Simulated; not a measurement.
# N8Be4Zn4, BLYP: a self-consistent calculation at fixed positions

Program: an electronic-structure code (development build), plane waves with its own PAW datasets. The cell is a known structure type with other elements put in, at an estimated volume. It was generated, and needn't be a real material.

## Input

Lengths are in Å, energies in eV and positions fractional. Keys for the starting density, mixing and convergence are left out.

```yaml
crystal:
  lattice:
    - [4.944878, 0.0, 0.0]
    - [0.0, 5.709908, 0.0]
    - [0.0, 0.0, 4.643833]
  atoms:
    - { symbol: "N", position: [0.083, 0.125, 0.376] }
    - { symbol: "N", position: [0.917, 0.875, 0.876] }
    - { symbol: "N", position: [0.417, 0.625, 0.876] }
    - { symbol: "N", position: [0.583, 0.375, 0.376] }
    - { symbol: Be, position: [0.083, 0.625, 0.0] }
    - { symbol: Be, position: [0.917, 0.375, 0.5] }
    - { symbol: Be, position: [0.417, 0.125, 0.5] }
    - { symbol: Be, position: [0.583, 0.875, 0.0] }
    - { symbol: "N", position: [0.083, 0.625, 0.376] }
    - { symbol: "N", position: [0.917, 0.375, 0.876] }
    - { symbol: "N", position: [0.417, 0.125, 0.876] }
    - { symbol: "N", position: [0.583, 0.875, 0.376] }
    - { symbol: Zn, position: [0.083, 0.125, 0.0] }
    - { symbol: Zn, position: [0.917, 0.875, 0.5] }
    - { symbol: Zn, position: [0.417, 0.625, 0.5] }
    - { symbol: Zn, position: [0.583, 0.375, 0.0] }
kpoints:
  mp_grid: { grid: [4, 3, 4], shift: [0.5, 0.5, 0.0] }
magnetization:
  spin_polarized: false
scf:
  occupations: { method: fermi_dirac, width: 0.0114 }
  lower_state_search: "off"
hamiltonian:
  pseudopotentials: { kind: paw }
  xc: blyp
basis:
  ecutwfc: 420
```

## Result

- Free energy: -16758.3167 eV per cell, -1047.3948 eV per atom (its zero depends on the PAW datasets)
- Energy extrapolated to zero smearing: -16758.3165 eV per cell
- Valence electrons: 96
- k-points at the start of the run: 12
- Spin: not polarised

Electrons near each atom are the smooth valence density's integral over a sphere (radii in Å: N 1.02, Be 1.31, Zn 1.40). The spheres may overlap, only waves up to 11 Å⁻¹ are summed, and the values aren't ionic charges.

| Atom | Electrons |
|---|---|
| N 1 | 5.18 |
| N 2 | 5.18 |
| N 3 | 5.18 |
| N 4 | 5.18 |
| Be 5 | 3.44 |
| Be 6 | 3.44 |
| Be 7 | 3.44 |
| Be 8 | 3.44 |
| N 9 | 5.17 |
| N 10 | 5.17 |
| N 11 | 5.17 |
| N 12 | 5.17 |
| Zn 13 | 13.71 |
| Zn 14 | 13.71 |
| Zn 15 | 13.71 |
| Zn 16 | 13.71 |

Long-wave Fourier components of the smooth valence density, as its integral over the cell times exp(-iG·r), in electrons:

| h k l | d, Å | Re | Im |
|---|---|---|---|
| 1 1 0 | 3.738 | 20.5 | 0.00 |
| 1 -1 0 | 3.738 | 20.5 | 0.00 |
| 0 1 1 | 3.603 | 0.00 | -23.4 |
| 0 1 -1 | 3.603 | 0.00 | -23.4 |
| 1 1 1 | 2.912 | -0.02 | -10.8 |
| 1 1 -1 | 2.912 | 0.02 | -10.8 |
| 1 -1 1 | 2.912 | -0.02 | -10.8 |
| 1 -1 -1 | 2.912 | 0.02 | -10.8 |
| 1 2 0 | 2.473 | -27.0 | 0.00 |
| 1 -2 0 | 2.473 | 27.0 | 0.00 |
| 2 0 0 | 2.472 | 27.4 | 0.00 |
| 0 0 2 | 2.322 | 29.7 | 21.5 |
| 2 1 0 | 2.269 | -16.4 | 0.00 |
| 2 -1 0 | 2.269 | 16.4 | 0.00 |

This state isn't known to be the ground state.
